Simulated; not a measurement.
# WB2, PBE with spin-orbit coupling: a self-consistent calculation at fixed positions

Program: an electronic-structure code (development build), plane waves with its own PAW datasets. The cell is strained, with displaced atoms. It was generated, and needn't be a real material.

## Input

Lengths are in Å, energies in eV and positions fractional. Keys for the starting density, mixing and convergence are left out.

```yaml
crystal:
  lattice:
    - [3.043808, -0.013984, -0.028378]
    - [-1.534015, 2.642218, 0.018058]
    - [-0.02866, 0.004512, 3.035355]
  atoms:
    - { symbol: W, position: [0.95404, 0.949442, 0.05131], spin: 1, spin_axis: [-0.00944, 0.00149, 0.99995] }
    - { symbol: B, position: [0.2929, 0.606054, 0.511095] }
    - { symbol: B, position: [0.625783, 0.350724, 0.517194] }
kpoints:
  mp_grid: { grid: [7, 7, 6], shift: [0.5, 0.5, 0.5] }
magnetization:
  noncollinear: true
  spin_orbit: true
scf:
  occupations: { method: methfessel_paxton, width: 0.0294 }
hamiltonian:
  pseudopotentials: { kind: paw_fr }
  xc: pbe
basis:
  ecutwfc: 420
```

## Result

- Free energy: -10720.5718 eV per cell, -3573.5239 eV per atom (its zero depends on the PAW datasets)
- Energy extrapolated to zero smearing: -10720.5718 eV per cell
- Valence electrons: 20
- k-points at the start of the run: 294
- Spin: spinor wavefunctions, with every site's spin moment under 0.01 μB

Electrons near each atom are the smooth valence density's integral over a sphere (radii in Å: W 1.40, B 1.15). The spheres may overlap, only waves up to 11 Å⁻¹ are summed, and the values aren't ionic charges.

| Atom | Electrons |
|---|---|
| W 1 | 13.20 |
| B 2 | 3.82 |
| B 3 | 3.85 |

Long-wave Fourier components of the smooth valence density, as its integral over the cell times exp(-iG·r), in electrons:

| h k l | d, Å | Re | Im |
|---|---|---|---|
| 0 0 1 | 3.035 | 4.20 | -2.17 |
| 1 -1 0 | 2.646 | 5.72 | -0.28 |
| 0 1 0 | 2.635 | 4.29 | 1.77 |
| 1 0 0 | 2.625 | 4.84 | 1.49 |
| 1 -1 -1 | 2.012 | 3.99 | 1.20 |
| 1 0 -1 | 2.000 | 3.76 | 2.44 |
| 0 1 1 | 1.993 | 4.73 | 0.02 |
| 0 1 -1 | 1.987 | 3.87 | 2.47 |
| 1 -1 1 | 1.977 | 3.79 | -1.29 |
| 1 0 1 | 1.971 | 4.29 | -0.04 |
| 1 -2 0 | 1.528 | 1.90 | -0.61 |
| 2 -1 0 | 1.522 | 1.89 | 0.53 |
| 0 0 2 | 1.518 | 1.68 | -1.09 |
| 1 1 0 | 1.516 | 1.71 | 1.11 |

This state isn't known to be the ground state.
